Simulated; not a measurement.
# Si4Tb4Mo4, r2SCAN: a self-consistent calculation at fixed positions

Program: an electronic-structure code (development build), plane waves with its own PAW datasets. The cell is a known structure type with other elements put in, then strained and with its atoms displaced. It was generated, and needn't be a real material.

## Input

Lengths are in Å, energies in eV and positions fractional. Keys for the starting density, mixing and convergence are left out.

```yaml
crystal:
  lattice:
    - [6.161577, 0.010279, -0.008868]
    - [0.010279, 6.156287, 0.011672]
    - [-0.008868, 0.011672, 6.160235]
  atoms:
    - { symbol: Si, position: [0.908601, 0.906847, 0.903592] }
    - { symbol: Si, position: [0.586849, 0.080468, 0.41165] }
    - { symbol: Si, position: [0.404189, 0.579283, 0.101354] }
    - { symbol: Si, position: [0.085586, 0.407192, 0.591855] }
    - { symbol: Tb, position: [0.627606, 0.611807, 0.614764] }
    - { symbol: Tb, position: [0.89366, 0.378427, 0.113582] }
    - { symbol: Tb, position: [0.122849, 0.87308, 0.379291] }
    - { symbol: Tb, position: [0.379973, 0.109097, 0.87663] }
    - { symbol: Mo, position: [0.318722, 0.324137, 0.326637] }
    - { symbol: Mo, position: [0.173585, 0.671018, 0.843072] }
    - { symbol: Mo, position: [0.832221, 0.170633, 0.66122] }
    - { symbol: Mo, position: [0.664935, 0.828405, 0.175846] }
kpoints:
  mp_grid: { grid: [3, 3, 3], shift: [0.0, 0.0, 0.0] }
magnetization:
  spin_polarized: false
scf:
  occupations: { method: fermi_dirac }
  lower_state_search: standard
hamiltonian:
  pseudopotentials: { kind: paw }
  xc: r2scan
basis:
  ecutwfc: 500
```

## Result

- Free energy: -62229.3895 eV per cell, -5185.7825 eV per atom (its zero depends on the PAW datasets)
- Energy extrapolated to zero smearing: -62229.1166 eV per cell
- Valence electrons: 148
- k-points at the start of the run: 14
- Spin: not polarised

Electrons near each atom are the smooth valence density's integral over a sphere (radii in Å: Si 1.40, Tb 1.40, Mo 1.40). The spheres may overlap, only waves up to 11 Å⁻¹ are summed, and the values aren't ionic charges.

| Atom | Electrons |
|---|---|
| Si 1 | 4.19 |
| Si 2 | 4.29 |
| Si 3 | 4.38 |
| Si 4 | 4.26 |
| Tb 5 | 16.82 |
| Tb 6 | 16.83 |
| Tb 7 | 16.82 |
| Tb 8 | 16.82 |
| Mo 9 | 13.25 |
| Mo 10 | 13.21 |
| Mo 11 | 13.26 |
| Mo 12 | 13.17 |

Long-wave Fourier components of the smooth valence density, as its integral over the cell times exp(-iG·r), in electrons:

| h k l | d, Å | Re | Im |
|---|---|---|---|
| 1 0 0 | 6.162 | 1.69 | -1.58 |
| 0 0 1 | 6.160 | -0.20 | -0.93 |
| 0 1 0 | 6.156 | 0.09 | 0.46 |
| 0 1 1 | 4.363 | 0.84 | -6.02 |
| 1 0 -1 | 4.363 | 2.34 | 5.02 |
| 1 1 0 | 4.362 | -1.91 | -9.15 |
| 1 0 1 | 4.350 | -0.87 | -9.73 |
| 1 -1 0 | 4.348 | -1.98 | -6.50 |
| 0 1 -1 | 4.346 | -1.01 | -6.97 |
| 1 1 1 | 3.561 | -19.3 | 7.98 |
| 1 -1 -1 | 3.560 | -23.8 | 8.49 |
| 1 1 -1 | 3.559 | -21.1 | -7.66 |
| 1 -1 1 | 3.544 | -18.9 | -5.81 |
| 2 0 0 | 3.081 | -12.3 | -0.85 |

This state isn't known to be the ground state.
